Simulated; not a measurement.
# RbF3V, a composed functional: a self-consistent calculation at fixed positions

Program: an electronic-structure code (development build), plane waves with its own PAW datasets. The cell matches entry 4344528 of the Crystallography Open Database, at 0.993 times its volume per atom.

## Input

Lengths are in Å, energies in eV and positions fractional. Keys for the starting density, mixing and convergence are left out.

```yaml
crystal:
  lattice:
    - [4.172418, 0.0, 0.0]
    - [0.0, 4.172418, 0.0]
    - [0.0, 0.0, 4.172418]
  atoms:
    - { symbol: Rb, position: [0.0, 0.0, 0.0] }
    - { symbol: F, position: [0.5, 0.5, 0.0] }
    - { symbol: F, position: [0.0, 0.5, 0.5] }
    - { symbol: F, position: [0.5, 0.0, 0.5] }
    - { symbol: V, position: [0.5, 0.5, 0.5], spin: 2.0 }
kpoints:
  mp_grid: { grid: [3, 3, 3], shift: [0, 0, 0] }
magnetization:
  spin_polarized: true
scf:
  occupations: { method: methfessel_paxton, width: 0.1631 }
hamiltonian:
  pseudopotentials: { kind: paw }
  xc:
    exchange: pbe
    correlation: pbe
    exx: { coeff: 0.256, omega: 0.311 }
basis:
  ecutwfc: 420
```

## Result

The hybrid ran on the mesh above. Its free energy and density were then corrected to a 4×4×4 mesh, by adding the change that a PBE run showed between the two meshes.

- Free energy: -8611.9892 eV per cell, -1722.3978 eV per atom (its zero depends on the PAW datasets)
- Valence electrons: 43
- k-points at the start of the run: 4
- Spin: collinear
- Total spin moment of the cell: about 3.0 μB

Electrons near each atom are the smooth valence density's integral over a sphere (radii in Å: Rb 1.40, F 0.96, V 1.40). The spheres may overlap, only waves up to 11 Å⁻¹ are summed, and the values aren't ionic charges. The spin moments are the program's own, from other spheres that don't overlap.

| Atom | Electrons | Spin moment, μB |
|---|---|---|
| Rb 1 | 7.49 | 0.00 |
| F 2 | 6.78 | 0.03 |
| F 3 | 6.78 | 0.03 |
| F 4 | 6.78 | 0.03 |
| V 5 | 12.23 | 2.29 |

Long-wave Fourier components of the smooth valence density, as its integral over the cell times exp(-iG·r), in electrons:

| h k l | d, Å | Re | Im |
|---|---|---|---|
| 0 0 1 | 4.172 | -10.5 | 0.00 |
| 0 1 0 | 4.172 | -10.5 | 0.00 |
| 1 0 0 | 4.172 | -10.5 | 0.00 |
| 0 1 1 | 2.950 | 6.87 | 0.00 |
| 0 1 -1 | 2.950 | 6.87 | 0.00 |
| 1 0 1 | 2.950 | 6.87 | 0.00 |
| 1 0 -1 | 2.950 | 6.87 | 0.00 |
| 1 1 0 | 2.950 | 6.87 | 0.00 |
| 1 -1 0 | 2.950 | 6.87 | 0.00 |
| 1 1 1 | 2.409 | 10.2 | 0.00 |
| 1 1 -1 | 2.409 | 10.2 | 0.00 |
| 1 -1 1 | 2.409 | 10.2 | 0.00 |
| 1 -1 -1 | 2.409 | 10.2 | 0.00 |
| 0 0 2 | 2.086 | 20.8 | 0.00 |

This state isn't known to be the ground state.
